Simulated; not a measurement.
# K2S2BeCdTe6, r2SCAN: a self-consistent calculation at fixed positions

Program: an electronic-structure code (development build), plane waves with its own PAW datasets. The cell is a crystal's, with a point defect. It was generated, and needn't be a real material.

## Input

Lengths are in Å, energies in eV and positions fractional. Keys for the starting density, mixing and convergence are left out.

```yaml
crystal:
  lattice:
    - [4.350794, -0.09604, 0.178272]
    - [2.357373, -7.907451, 0.080882]
    - [-0.468224, -0.011441, -11.201114]
  atoms:
    - { symbol: K, position: [0.758116, 0.501523, 0.247752] }
    - { symbol: K, position: [0.257433, 0.498939, 0.750062] }
    - { symbol: S, position: [0.004166, 0.998412, 0.503715] }
    - { symbol: S, position: [0.00408, 0.999381, 0.994312] }
    - { symbol: Be, position: [0.459951, 0.084815, 0.250626] }
    - { symbol: Cd, position: [0.537696, 0.918602, 0.752263] }
    - { symbol: Te, position: [0.381846, 0.25044, 0.457781] }
    - { symbol: Te, position: [0.619643, 0.763197, 0.953051] }
    - { symbol: Te, position: [0.630334, 0.755024, 0.544856] }
    - { symbol: Te, position: [0.384088, 0.248002, 0.045276] }
    - { symbol: Te, position: [0.074562, 0.870165, 0.248412] }
    - { symbol: Te, position: [0.9323, 0.124703, 0.749432] }
kpoints:
  mp_grid: { grid: [4, 3, 2], shift: [0.5, 0.5, 0.5] }
magnetization:
  spin_polarized: false
scf:
  occupations: { method: fermi_dirac }
  lower_state_search: "off"
hamiltonian:
  pseudopotentials: { kind: paw }
  xc: r2scan
basis:
  ecutwfc: 500
```

## Result

- Free energy: -55228.8523 eV per cell, -4602.4044 eV per atom (its zero depends on the PAW datasets)
- Energy extrapolated to zero smearing: -55228.7512 eV per cell
- Valence electrons: 148
- k-points at the start of the run: 12
- Spin: not polarised

Electrons near each atom are the smooth valence density's integral over a sphere (radii in Å: K 1.40, S 1.32, Be 1.31, Cd 1.40, Te 1.40). The spheres may overlap, only waves up to 11 Å⁻¹ are summed, and the values aren't ionic charges.

| Atom | Electrons |
|---|---|
| K 1 | 7.81 |
| K 2 | 7.81 |
| S 3 | 4.97 |
| S 4 | 4.98 |
| Be 5 | 1.36 |
| Cd 6 | 18.99 |
| Te 7 | 13.99 |
| Te 8 | 14.07 |
| Te 9 | 14.04 |
| Te 10 | 13.99 |
| Te 11 | 14.02 |
| Te 12 | 14.14 |

Long-wave Fourier components of the smooth valence density, as its integral over the cell times exp(-iG·r), in electrons:

| h k l | d, Å | Re | Im |
|---|---|---|---|
| 0 0 1 | 11.172 | 0.33 | 18.2 |
| 0 1 0 | 7.853 | 34.6 | 8.67 |
| 0 1 1 | 6.440 | -3.80 | 15.7 |
| 0 1 -1 | 6.410 | 5.90 | -15.3 |
| 0 0 2 | 5.586 | -5.50 | -0.09 |
| 0 1 2 | 4.563 | -10.7 | -7.46 |
| 0 1 -2 | 4.542 | -9.24 | -8.91 |
| 1 1 0 | 4.229 | -20.2 | -2.64 |
| 1 0 0 | 4.132 | -21.6 | 3.72 |
| 1 1 -1 | 4.064 | -9.26 | 14.0 |
| 1 0 -1 | 3.981 | 9.73 | 14.2 |
| 0 2 0 | 3.927 | -18.3 | 15.0 |
| 1 1 1 | 3.855 | 9.05 | -14.2 |
| 1 0 1 | 3.778 | -10.8 | -14.6 |

This state isn't known to be the ground state.
